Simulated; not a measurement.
# Sr2Cd2, LDA with spin-orbit coupling: a self-consistent calculation at fixed positions

Program: an electronic-structure code (development build), plane waves with its own PAW datasets. The cell is strained, with displaced atoms. It was generated, and needn't be a real material.

## Input

Lengths are in Å, energies in eV and positions fractional. Keys for the starting density, mixing and convergence are left out.

```yaml
crystal:
  lattice:
    - [3.9308, -0.007714, -3.971883]
    - [-0.004159, 3.965198, 0.003555]
    - [3.905241, -0.000604, 3.946324]
  atoms:
    - { symbol: Sr, position: [0.911255, 0.530208, 0.41014] }
    - { symbol: Sr, position: [0.504501, 0.423122, 0.027124] }
    - { symbol: Cd, position: [0.975187, 0.073616, 0.964851] }
    - { symbol: Cd, position: [0.435704, 0.050982, 0.463625] }
kpoints:
  mp_grid: { grid: [3, 5, 3], shift: [0.5, 0.5, 0.5] }
magnetization:
  noncollinear: true
  spin_orbit: true
scf:
  occupations: { method: fermi_dirac }
hamiltonian:
  pseudopotentials: { kind: paw_fr }
  xc: lda
basis:
  ecutwfc: 420
```

## Result

- Free energy: -23131.1921 eV per cell, -5782.7980 eV per atom (its zero depends on the PAW datasets)
- Energy extrapolated to zero smearing: -23131.1486 eV per cell
- Valence electrons: 60
- k-points at the start of the run: 23
- Spin: spinor wavefunctions, with every site's spin moment under 0.01 μB

Electrons near each atom are the smooth valence density's integral over a sphere (radii in Å: Sr 1.40, Cd 1.40). The spheres may overlap, only waves up to 11 Å⁻¹ are summed, and the values aren't ionic charges.

| Atom | Electrons |
|---|---|
| Sr 1 | 8.09 |
| Sr 2 | 8.13 |
| Cd 3 | 18.79 |
| Cd 4 | 18.79 |

Long-wave Fourier components of the smooth valence density, as its integral over the cell times exp(-iG·r), in electrons:

| h k l | d, Å | Re | Im |
|---|---|---|---|
| 1 0 0 | 5.588 | 0.06 | 0.06 |
| 0 0 1 | 5.552 | 1.09 | -5.51 |
| 0 1 0 | 3.965 | 17.7 | -13.7 |
| 1 0 -1 | 3.959 | 19.1 | 0.91 |
| 1 0 1 | 3.918 | 18.7 | 10.8 |
| 1 -1 0 | 3.238 | 1.61 | -6.94 |
| 1 1 0 | 3.229 | -0.79 | -4.96 |
| 0 1 -1 | 3.227 | -1.41 | -7.89 |
| 0 1 1 | 3.226 | -0.46 | -1.89 |
| 1 -1 -1 | 2.804 | 31.2 | 10.4 |
| 1 1 -1 | 2.799 | 31.2 | -6.66 |
| 2 0 0 | 2.794 | 26.9 | 16.6 |
| 1 -1 1 | 2.790 | 20.2 | 21.3 |
| 1 1 1 | 2.784 | 31.3 | 7.32 |

This state isn't known to be the ground state.
